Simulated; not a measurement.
# Sn4O8Cd2, a composed functional: a self-consistent calculation at fixed positions

Program: an electronic-structure code (development build), plane waves with its own PAW datasets. The cell is a known structure type with other elements put in, at an estimated volume. It was generated, and needn't be a real material.

## Input

Lengths are in Å, energies in eV and positions fractional. Keys for the starting density, mixing and convergence are left out.

```yaml
crystal:
  lattice:
    - [0.0, 4.620034, 4.620034]
    - [4.620034, 0.0, 4.620034]
    - [4.620034, 4.620034, 0.0]
  atoms:
    - { symbol: Sn, position: [0.625, 0.625, 0.625] }
    - { symbol: Sn, position: [0.125, 0.625, 0.625] }
    - { symbol: Sn, position: [0.625, 0.625, 0.125] }
    - { symbol: Sn, position: [0.625, 0.125, 0.625] }
    - { symbol: O, position: [0.865, 0.865, 0.865] }
    - { symbol: O, position: [0.845, 0.385, 0.385] }
    - { symbol: O, position: [0.865, 0.865, 0.405] }
    - { symbol: O, position: [0.385, 0.845, 0.385] }
    - { symbol: O, position: [0.405, 0.865, 0.865] }
    - { symbol: O, position: [0.385, 0.385, 0.385] }
    - { symbol: O, position: [0.865, 0.405, 0.865] }
    - { symbol: O, position: [0.385, 0.385, 0.845] }
    - { symbol: Cd, position: [0.0, 0.0, 0.0] }
    - { symbol: Cd, position: [0.25, 0.25, 0.25] }
kpoints:
  mp_grid: { grid: [4, 4, 4], shift: [0.0, 0.0, 0.0] }
magnetization:
  spin_polarized: false
scf:
  occupations: { method: fermi_dirac }
  lower_state_search: "off"
hamiltonian:
  pseudopotentials: { kind: paw }
  xc: { exchange: { rpw86: 0.81, rpbe: 0.19 }, correlation: pbesol }
basis:
  ecutwfc: 420
```

## Result

- Free energy: -45492.5391 eV per cell, -3249.4671 eV per atom (its zero depends on the PAW datasets)
- Energy extrapolated to zero smearing: -45492.4499 eV per cell
- Valence electrons: 144
- k-points at the start of the run: 8
- Spin: not polarised

Electrons near each atom are the smooth valence density's integral over a sphere (radii in Å: Sn 1.40, O 0.95, Cd 1.40). The spheres may overlap, only waves up to 11 Å⁻¹ are summed, and the values aren't ionic charges.

| Atom | Electrons |
|---|---|
| Sn 1 | 12.35 |
| Sn 2 | 12.35 |
| Sn 3 | 12.35 |
| Sn 4 | 12.35 |
| O 5 | 5.69 |
| O 6 | 5.69 |
| O 7 | 5.69 |
| O 8 | 5.69 |
| O 9 | 5.69 |
| O 10 | 5.69 |
| O 11 | 5.69 |
| O 12 | 5.69 |
| Cd 13 | 18.86 |
| Cd 14 | 18.86 |

Long-wave Fourier components of the smooth valence density, as its integral over the cell times exp(-iG·r), in electrons:

| h k l | d, Å | Re | Im |
|---|---|---|---|
| 0 0 1 | 5.335 | -1.64 | 1.64 |
| 0 1 0 | 5.335 | -1.64 | 1.64 |
| 1 0 0 | 5.335 | -1.64 | 1.64 |
| 1 1 1 | 5.335 | -1.64 | -1.64 |
| 0 1 -1 | 3.267 | 29.0 | 0.00 |
| 1 0 -1 | 3.267 | 29.0 | 0.00 |
| 1 1 2 | 3.267 | 29.0 | 0.00 |
| 1 2 1 | 3.267 | 29.0 | 0.00 |
| 1 -1 0 | 3.267 | 29.0 | 0.00 |
| 2 1 1 | 3.267 | 29.0 | 0.00 |
| 0 1 2 | 2.786 | 22.8 | 22.8 |
| 0 2 1 | 2.786 | 22.8 | 22.8 |
| 1 0 2 | 2.786 | 22.8 | 22.8 |
| 1 1 -1 | 2.786 | 22.8 | -22.8 |

This state isn't known to be the ground state.
